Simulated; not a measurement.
# Cu2Sn3Yb3Pd, PBE: a self-consistent calculation at fixed positions

Program: an electronic-structure code (development build), plane waves with its own PAW datasets. The cell is a crystal's, with a point defect. It was generated, and needn't be a real material.

## Input

Lengths are in Å, energies in eV and positions fractional. Keys for the starting density, mixing and convergence are left out.

```yaml
crystal:
  lattice:
    - [2.33786, 4.049507, 0.000994]
    - [-2.339462, 4.050432, 0.002358]
    - [-0.003093, 0.004391, 10.61459]
  atoms:
    - { symbol: Cu, position: [0.329575, 0.3065, 0.158935] }
    - { symbol: Cu, position: [0.346653, 0.365018, 0.835498] }
    - { symbol: Sn, position: [0.312865, 0.380246, 0.504659] }
    - { symbol: Yb, position: [0.026039, 0.02134, 0.309758] }
    - { symbol: Yb, position: [0.998119, 0.019347, 0.661942] }
    - { symbol: Yb, position: [0.993888, 0.052215, 0.983155] }
    - { symbol: Pd, position: [0.660345, 0.678184, 0.505314] }
    - { symbol: Sn, position: [0.699355, 0.586768, 0.147365] }
    - { symbol: Sn, position: [0.591239, 0.696204, 0.847814] }
kpoints:
  mp_grid: { grid: [5, 5, 2], shift: [0.0, 0.0, 0.0] }
magnetization:
  spin_polarized: false
scf:
  occupations: { method: fermi_dirac }
  lower_state_search: "off"
hamiltonian:
  pseudopotentials: { kind: paw }
  xc: pbe
basis:
  ecutwfc: 420
```

## Result

- Free energy: -79684.3935 eV per cell, -8853.8215 eV per atom (its zero depends on the PAW datasets)
- Energy extrapolated to zero smearing: -79684.2061 eV per cell
- Valence electrons: 170
- k-points at the start of the run: 26
- Spin: not polarised

Electrons near each atom are the smooth valence density's integral over a sphere (radii in Å: Cu 1.40, Sn 1.40, Yb 1.40, Pd 1.40). The spheres may overlap, only waves up to 11 Å⁻¹ are summed, and the values aren't ionic charges.

| Atom | Electrons |
|---|---|
| Cu 1 | 18.48 |
| Cu 2 | 18.55 |
| Sn 3 | 12.38 |
| Yb 4 | 22.00 |
| Yb 5 | 22.03 |
| Yb 6 | 22.19 |
| Pd 7 | 17.32 |
| Sn 8 | 12.46 |
| Sn 9 | 12.49 |

Long-wave Fourier components of the smooth valence density, as its integral over the cell times exp(-iG·r), in electrons:

| h k l | d, Å | Re | Im |
|---|---|---|---|
| 0 0 1 | 10.615 | 6.91 | 2.15 |
| 0 0 2 | 5.307 | 0.45 | -2.49 |
| 0 1 0 | 4.051 | 13.7 | -17.9 |
| 1 1 0 | 4.050 | 25.1 | -7.32 |
| 1 0 0 | 4.050 | 16.5 | -12.1 |
| 0 1 1 | 3.786 | -6.96 | -15.8 |
| 1 1 1 | 3.785 | -3.84 | 9.66 |
| 1 0 -1 | 3.784 | -1.73 | -1.24 |
| 0 1 -1 | 3.784 | 4.61 | -15.0 |
| 1 0 1 | 3.784 | -2.94 | -11.8 |
| 1 1 -1 | 3.783 | 7.56 | -2.69 |
| 0 0 3 | 3.538 | -19.9 | 14.7 |
| 0 1 2 | 3.222 | -11.0 | 10.5 |
| 1 1 2 | 3.221 | -6.17 | -3.27 |

This state isn't known to be the ground state.
